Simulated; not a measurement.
# Co2La2H2, HSE06: a self-consistent calculation at fixed positions

Program: an electronic-structure code (development build), plane waves with its own PAW datasets. The cell is a known structure type with other elements put in, then strained and with its atoms displaced. It was generated, and needn't be a real material.

## Input

Lengths are in Å, energies in eV and positions fractional. Keys for the starting density, mixing and convergence are left out.

```yaml
crystal:
  lattice:
    - [3.935172, 0.020662, 0.02187]
    - [0.020662, 3.929137, -0.02303]
    - [0.036648, -0.038593, 6.571355]
  atoms:
    - { symbol: Co, position: [0.013711, 0.038833, 0.994003] }
    - { symbol: Co, position: [0.510283, 0.497385, 0.007299] }
    - { symbol: La, position: [0.966083, 0.530305, 0.321595] }
    - { symbol: La, position: [0.484146, 0.00502, 0.667567] }
    - { symbol: H, position: [0.011802, 0.503881, 0.812777] }
    - { symbol: H, position: [0.503079, 0.004991, 0.160159] }
kpoints:
  mp_grid: { grid: [3, 3, 2], shift: [0, 0, 0] }
magnetization:
  spin_polarized: false
scf:
  occupations: { method: gaussian, width: 0.0502 }
hamiltonian:
  pseudopotentials: { kind: paw }
  xc: hse06
basis:
  ecutwfc: 420
```

## Result

The hybrid ran on the mesh above. Its free energy and density were then corrected to a 5×5×3 mesh, by adding the change that a PBE run showed between the two meshes.

- Free energy: -22785.4883 eV per cell, -3797.5814 eV per atom (its zero depends on the PAW datasets)
- Valence electrons: 58
- k-points at the start of the run: 10
- Spin: not polarised

Electrons near each atom are the smooth valence density's integral over a sphere (radii in Å: Co 1.39, La 1.40, H 0.66). The spheres may overlap, only waves up to 11 Å⁻¹ are summed, and the values aren't ionic charges.

| Atom | Electrons |
|---|---|
| Co 1 | 16.52 |
| Co 2 | 16.53 |
| La 3 | 8.30 |
| La 4 | 8.27 |
| H 5 | 0.52 |
| H 6 | 0.52 |

Long-wave Fourier components of the smooth valence density, as its integral over the cell times exp(-iG·r), in electrons:

| h k l | d, Å | Re | Im |
|---|---|---|---|
| 0 0 1 | 6.571 | 24.7 | -0.33 |
| 1 0 0 | 3.935 | -0.09 | 0.29 |
| 0 1 0 | 3.929 | -0.38 | -2.81 |
| 1 0 1 | 3.393 | 1.69 | -6.56 |
| 0 1 -1 | 3.390 | -1.64 | -12.1 |
| 1 0 -1 | 3.359 | -1.29 | 5.46 |
| 0 1 1 | 3.355 | 0.44 | 4.45 |
| 0 0 2 | 3.285 | 20.3 | -0.75 |
| 1 1 0 | 2.795 | 15.7 | -4.78 |
| 1 -1 0 | 2.766 | 16.4 | -0.80 |
| 1 1 -1 | 2.572 | 24.5 | -4.09 |
| 1 1 1 | 2.572 | 24.9 | -4.27 |
| 1 -1 1 | 2.564 | 24.1 | 1.25 |
| 1 0 2 | 2.536 | -0.97 | 6.93 |

This state isn't known to be the ground state.
